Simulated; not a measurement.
# Rh6P3MgGa, LDA: a self-consistent calculation at fixed positions

Program: an electronic-structure code (development build), plane waves with its own PAW datasets. The cell is a crystal's, with a point defect. It was generated, and needn't be a real material.

## Input

Lengths are in Å, energies in eV and positions fractional. Keys for the starting density, mixing and convergence are left out.

```yaml
crystal:
  lattice:
    - [3.631312, 6.109295, 0.158046]
    - [-3.399798, 5.975631, 0.22148]
    - [-0.031758, 0.1097, 3.723385]
  atoms:
    - { symbol: Rh, position: [0.197663, 0.60993, 0.497166] }
    - { symbol: Rh, position: [0.61142, 0.192955, 0.493833] }
    - { symbol: Rh, position: [0.17971, 0.207186, 0.470762] }
    - { symbol: Rh, position: [0.552957, 0.931943, 0.99011] }
    - { symbol: Rh, position: [0.919643, 0.533317, 0.996053] }
    - { symbol: Rh, position: [0.507655, 0.54431, 0.988003] }
    - { symbol: P, position: [0.338193, 0.327315, 0.977185] }
    - { symbol: Mg, position: [0.990907, 4.4e-05, 0.001799] }
    - { symbol: Ga, position: [0.830974, 0.370168, 0.482084] }
    - { symbol: P, position: [0.364733, 0.825623, 0.498096] }
    - { symbol: P, position: [0.826712, 0.801687, 0.467634] }
kpoints:
  mp_grid: { grid: [3, 3, 5], shift: [0.0, 0.0, 0.0] }
magnetization:
  spin_polarized: false
scf:
  occupations: { method: tetrahedron }
  lower_state_search: "off"
hamiltonian:
  pseudopotentials: { kind: paw }
  xc: lda
total_charge: 1
basis:
  ecutwfc: 420
```

## Result

- Free energy: -45481.2907 eV per cell, -4134.6628 eV per atom (its zero depends on the PAW datasets)
- Valence electrons: 139
- k-points at the start of the run: 23
- Spin: not polarised

Electrons near each atom are the smooth valence density's integral over a sphere (radii in Å: Rh 1.40, P 1.39, Mg 1.40, Ga 1.40). The spheres may overlap, only waves up to 11 Å⁻¹ are summed, and the values aren't ionic charges.

| Atom | Electrons |
|---|---|
| Rh 1 | 16.53 |
| Rh 2 | 16.45 |
| Rh 3 | 16.62 |
| Rh 4 | 16.39 |
| Rh 5 | 16.48 |
| Rh 6 | 16.37 |
| P 7 | 5.11 |
| Mg 8 | 8.82 |
| Ga 9 | 12.87 |
| P 10 | 4.88 |
| P 11 | 4.94 |

Long-wave Fourier components of the smooth valence density, as its integral over the cell times exp(-iG·r), in electrons:

| h k l | d, Å | Re | Im |
|---|---|---|---|
| 1 0 0 | 6.177 | -4.52 | 2.77 |
| 1 1 0 | 6.031 | -6.88 | -0.38 |
| 0 1 0 | 5.971 | -15.7 | -10.3 |
| 0 0 1 | 3.718 | -4.69 | -2.38 |
| 2 1 0 | 3.550 | -2.27 | -9.77 |
| 1 -1 0 | 3.513 | -14.7 | 3.69 |
| 1 2 0 | 3.433 | -15.4 | 6.39 |
| 1 1 1 | 3.255 | -8.15 | -9.56 |
| 0 1 1 | 3.224 | -1.66 | 25.1 |
| 1 0 1 | 3.206 | -10.4 | 10.6 |
| 1 0 -1 | 3.165 | -8.97 | 16.1 |
| 0 1 -1 | 3.092 | 4.50 | 25.8 |
| 2 0 0 | 3.088 | 11.7 | -10.9 |
| 1 1 -1 | 3.081 | -5.11 | -11.0 |

This state isn't known to be the ground state.
